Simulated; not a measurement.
# Mo4S8Ga, PBE: a self-consistent calculation at fixed positions

Program: an electronic-structure code (development build), plane waves with its own PAW datasets. The cell is disordered. It was generated, and needn't be a real material.

## Input

Lengths are in Å, energies in eV and positions fractional. Keys for the starting density, mixing and convergence are left out.

```yaml
crystal:
  lattice:
    - [6.999865, 0.46515, -0.209397]
    - [-0.952234, 5.550358, -0.144175]
    - [0.984207, -0.419116, 5.899365]
  atoms:
    - { symbol: Mo, position: [0.891654, 0.868304, 0.687246] }
    - { symbol: Mo, position: [0.689289, 0.781477, 0.19611] }
    - { symbol: Mo, position: [0.129451, 0.591752, 0.274512] }
    - { symbol: Mo, position: [0.230398, 0.244825, 0.788348] }
    - { symbol: S, position: [0.20301, 0.728679, 0.848907] }
    - { symbol: S, position: [0.085491, 0.072314, 0.329827] }
    - { symbol: S, position: [0.777779, 0.442054, 0.84592] }
    - { symbol: S, position: [0.386508, 0.877775, 0.513528] }
    - { symbol: S, position: [0.516071, 0.600409, 0.713203] }
    - { symbol: S, position: [0.565609, 0.080487, 0.864665] }
    - { symbol: S, position: [0.408253, 0.302821, 0.320378] }
    - { symbol: S, position: [0.896552, 0.184442, 0.065378] }
    - { symbol: Ga, position: [0.755299, 0.391014, 0.430269] }
kpoints:
  mp_grid: { grid: [3, 3, 3], shift: [0.5, 0.0, 0.5] }
magnetization:
  spin_polarized: false
scf:
  occupations: { method: cold, width: 0.2823 }
  lower_state_search: "off"
hamiltonian:
  pseudopotentials: { kind: paw }
  xc: pbe
basis:
  ecutwfc: 420
```

## Result

- Free energy: -30813.6292 eV per cell, -2370.2792 eV per atom (its zero depends on the PAW datasets)
- Energy extrapolated to zero smearing: -30813.6264 eV per cell
- Valence electrons: 117
- k-points at the start of the run: 14
- Spin: not polarised

Electrons near each atom are the smooth valence density's integral over a sphere (radii in Å: Mo 1.40, S 1.32, Ga 1.40). The spheres may overlap, only waves up to 11 Å⁻¹ are summed, and the values aren't ionic charges.

| Atom | Electrons |
|---|---|
| Mo 1 | 12.32 |
| Mo 2 | 12.19 |
| Mo 3 | 12.24 |
| Mo 4 | 12.25 |
| S 5 | 5.30 |
| S 6 | 5.25 |
| S 7 | 5.41 |
| S 8 | 5.32 |
| S 9 | 5.39 |
| S 10 | 5.25 |
| S 11 | 5.16 |
| S 12 | 5.44 |
| Ga 13 | 12.05 |

Long-wave Fourier components of the smooth valence density, as the integral over the cell of the density times exp(-iG·r), in electrons:

| h k l | d, Å | Re | Im |
|---|---|---|---|
| 1 0 0 | 6.932 | 8.27 | 6.99 |
| 0 0 1 | 5.909 | -7.25 | 0.71 |
| 0 1 0 | 5.570 | -4.82 | 3.35 |
| 1 0 1 | 4.786 | 5.74 | -4.08 |
| 1 -1 0 | 4.542 | 7.82 | -1.85 |
| 0 1 -1 | 4.296 | -0.66 | -11.1 |
| 1 0 -1 | 4.254 | -5.97 | -1.23 |
| 1 1 0 | 4.166 | -5.63 | 1.36 |
| 1 -1 1 | 3.933 | 7.31 | 23.2 |
| 0 1 1 | 3.847 | 10.3 | 9.62 |
| 2 0 0 | 3.466 | -19.4 | -4.96 |
| 1 1 -1 | 3.423 | -6.34 | 3.33 |
| 1 1 1 | 3.388 | -8.95 | 5.23 |
| 1 -1 -1 | 3.341 | -1.35 | -2.39 |

This state isn't known to be the ground state.
